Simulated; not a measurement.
# Rh2, r2SCAN: a self-consistent calculation at fixed positions

Program: an electronic-structure code (development build), plane waves with its own PAW datasets. The system is an isolated atom, molecule or cluster in a periodic box.

## Input

Lengths are in Å, energies in eV and positions fractional. Keys for the starting density, mixing and convergence are left out.

```yaml
crystal:
  lattice:
    - [10.472581, 0.0, 0.0]
    - [0.0, 13.264218, 0.0]
    - [0.0, 0.0, 14.721076]
  atoms:
    - { symbol: Rh, position: [0.539629, 0.600715, 0.536445] }
    - { symbol: Rh, position: [0.572732, 0.760369, 0.34363] }
kpoints:
  mp_grid: { grid: [1, 1, 1], shift: [0.0, 0.0, 0.0] }
magnetization:
  spin_polarized: false
scf:
  occupations: { method: fermi_dirac }
  lower_state_search: "off"
hamiltonian:
  pseudopotentials: { kind: paw }
  xc: r2scan
basis:
  ecutwfc: 500
```

## Result

- Free energy: -12818.2133 eV per cell, -6409.1066 eV per atom (its zero depends on the PAW datasets)
- Energy extrapolated to zero smearing: -12817.8761 eV per cell
- Valence electrons: 34
- k-points at the start of the run: 1
- Spin: not polarised

Electrons near each atom are the smooth valence density's integral over a sphere (radii in Å: Rh 1.40). The spheres may overlap, only waves up to 11 Å⁻¹ are summed, and the values aren't ionic charges.

| Atom | Electrons |
|---|---|
| Rh 1 | 15.76 |
| Rh 2 | 15.76 |

Long-wave Fourier components of the smooth valence density, as its integral over the cell times exp(-iG·r), in electrons:

| h k l | d, Å | Re | Im |
|---|---|---|---|
| 0 0 1 | 14.721 | -25.5 | -10.1 |
| 0 1 0 | 13.264 | -12.3 | 26.3 |
| 1 0 0 | 10.473 | -30.4 | 11.2 |
| 0 1 1 | 9.854 | 23.4 | -22.2 |
| 0 1 -1 | 9.854 | 0.87 | -14.6 |
| 1 0 1 | 8.534 | 28.0 | 0.67 |
| 1 0 -1 | 8.534 | 18.1 | -16.2 |
| 1 1 0 | 8.220 | 2.18 | -26.1 |
| 1 -1 0 | 8.220 | 20.8 | 20.6 |
| 0 0 2 | 7.361 | 8.10 | 7.60 |
| 1 1 1 | 7.177 | -13.8 | 27.9 |
| 1 1 -1 | 7.177 | 3.20 | 10.6 |
| 1 -1 1 | 7.177 | -6.74 | -15.4 |
| 1 -1 -1 | 7.177 | -28.0 | -12.0 |

This state isn't known to be the ground state.
